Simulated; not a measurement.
# Ba2F6TbBi, r2SCAN: a self-consistent calculation at fixed positions

Program: an electronic-structure code (development build), plane waves with its own PAW datasets. The cell is a known structure type with other elements put in, then strained and with its atoms displaced. It was generated, and needn't be a real material.

## Input

Lengths are in Å, energies in eV and positions fractional. Keys for the starting density, mixing and convergence are left out.

```yaml
crystal:
  lattice:
    - [0.003935, 4.36066, 4.368367]
    - [4.337632, 0.031535, 4.340768]
    - [4.363729, 4.359157, 0.005438]
  atoms:
    - { symbol: Ba, position: [0.238835, 0.263254, 0.237468] }
    - { symbol: Ba, position: [0.75186, 0.756745, 0.723838] }
    - { symbol: F, position: [0.757982, 0.190048, 0.259522] }
    - { symbol: F, position: [0.191559, 0.784191, 0.245977] }
    - { symbol: F, position: [0.20871, 0.766553, 0.765497] }
    - { symbol: F, position: [0.75307, 0.22751, 0.79213] }
    - { symbol: F, position: [0.233274, 0.226186, 0.760584] }
    - { symbol: F, position: [0.783472, 0.75047, 0.232148] }
    - { symbol: Tb, position: [0.483079, 0.509883, 0.508433] }
    - { symbol: Bi, position: [0.002574, 0.983963, 0.010174] }
kpoints:
  mp_grid: { grid: [4, 4, 4], shift: [0.5, 0.0, 0.5] }
magnetization:
  spin_polarized: false
scf:
  occupations: { method: fermi_dirac }
  lower_state_search: standard
hamiltonian:
  pseudopotentials: { kind: paw }
  xc: r2scan
basis:
  ecutwfc: 500
```

## Result

- Free energy: -39150.5932 eV per cell, -3915.0593 eV per atom (its zero depends on the PAW datasets)
- Energy extrapolated to zero smearing: -39150.3489 eV per cell
- Valence electrons: 96
- k-points at the start of the run: 32
- Spin: not polarised

Electrons near each atom are the smooth valence density's integral over a sphere (radii in Å: Ba 1.40, F 0.96, Tb 1.40, Bi 1.40). The spheres may overlap, only waves up to 11 Å⁻¹ are summed, and the values aren't ionic charges.

| Atom | Electrons |
|---|---|
| Ba 1 | 7.49 |
| Ba 2 | 7.48 |
| F 3 | 6.83 |
| F 4 | 6.91 |
| F 5 | 6.84 |
| F 6 | 6.81 |
| F 7 | 6.81 |
| F 8 | 6.84 |
| Tb 9 | 17.04 |
| Bi 10 | 13.86 |

Long-wave Fourier components of the smooth valence density, as its integral over the cell times exp(-iG·r), in electrons:

| h k l | d, Å | Re | Im |
|---|---|---|---|
| 1 1 1 | 5.037 | 1.50 | 0.73 |
| 1 0 0 | 5.030 | 2.96 | -1.29 |
| 0 0 1 | 5.028 | -1.27 | -0.18 |
| 0 1 0 | 4.988 | 1.96 | 2.53 |
| 1 1 0 | 4.352 | 26.0 | 6.27 |
| 0 1 1 | 4.349 | 26.4 | -3.38 |
| 1 0 1 | 4.344 | 26.8 | -2.41 |
| 2 1 1 | 3.086 | 17.1 | 3.08 |
| 1 1 2 | 3.084 | 16.6 | 1.33 |
| 1 0 -1 | 3.084 | 16.2 | 3.58 |
| 1 2 1 | 3.068 | 17.4 | -4.25 |
| 0 1 -1 | 3.063 | 16.0 | 0.73 |
| 1 -1 0 | 3.063 | 17.4 | -1.45 |
| 2 1 0 | 2.631 | -5.22 | -0.06 |

This state isn't known to be the ground state.
